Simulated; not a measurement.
# Ta2Sb4, HSE06: a self-consistent calculation at fixed positions

Program: an electronic-structure code (development build), plane waves with its own PAW datasets. The system is an isolated atom, molecule or cluster in a periodic box.

## Input

Lengths are in Å, energies in eV and positions fractional. Keys for the starting density, mixing and convergence are left out.

```yaml
crystal:
  lattice:
    - [16.735658, 0.0, 0.0]
    - [0.0, 16.735658, 0.0]
    - [0.0, 0.0, 16.735658]
  atoms:
    - { symbol: Ta, position: [0.658532814, 0.516975763, 0.407743127] }
    - { symbol: Sb, position: [0.5, 0.5, 0.315486254] }
    - { symbol: Sb, position: [0.460987148, 0.319430097, 0.5] }
    - { symbol: Ta, position: [0.658532814, 0.516975763, 0.592256873] }
    - { symbol: Sb, position: [0.5, 0.5, 0.5] }
    - { symbol: Sb, position: [0.5, 0.5, 0.684513746] }
kpoints:
  mp_grid: { grid: [1, 1, 1], shift: [0, 0, 0] }
magnetization:
  spin_polarized: false
scf:
  occupations: { method: fermi_dirac, width: 0.011 }
hamiltonian:
  pseudopotentials: { kind: paw }
  xc: hse06
basis:
  ecutwfc: 420
```

## Result

- Free energy: -45802.2394 eV per cell, -7633.7066 eV per atom (its zero depends on the PAW datasets)
- Valence electrons: 86
- k-points at the start of the run: 1
- Spin: not polarised

Electrons near each atom are the smooth valence density's integral over a sphere (radii in Å: Ta 1.40, Sb 1.40). The spheres may overlap, only waves up to 11 Å⁻¹ are summed, and the values aren't ionic charges.

| Atom | Electrons |
|---|---|
| Ta 1 | 10.66 |
| Sb 2 | 12.87 |
| Sb 3 | 12.81 |
| Ta 4 | 10.66 |
| Sb 5 | 12.92 |
| Sb 6 | 12.87 |

Long-wave Fourier components of the smooth valence density, as its integral over the cell times exp(-iG·r), in electrons:

| h k l | d, Å | Re | Im |
|---|---|---|---|
| 0 0 1 | 16.736 | -62.4 | 0.00 |
| 0 1 0 | 16.736 | -75.3 | -10.7 |
| 1 0 0 | 16.736 | -72.2 | 17.4 |
| 0 1 1 | 11.834 | 52.4 | 10.9 |
| 0 1 -1 | 11.834 | 52.4 | 10.9 |
| 1 0 1 | 11.834 | 51.2 | -13.7 |
| 1 0 -1 | 11.834 | 51.2 | -13.7 |
| 1 1 0 | 11.834 | 57.1 | -7.55 |
| 1 -1 0 | 11.834 | 67.7 | -30.0 |
| 1 1 1 | 9.662 | -37.2 | 3.86 |
| 1 1 -1 | 9.662 | -37.2 | 3.86 |
| 1 -1 1 | 9.662 | -46.9 | 26.4 |
| 1 -1 -1 | 9.662 | -46.9 | 26.4 |
| 0 0 2 | 8.368 | 18.5 | 0.00 |

This state isn't known to be the ground state.
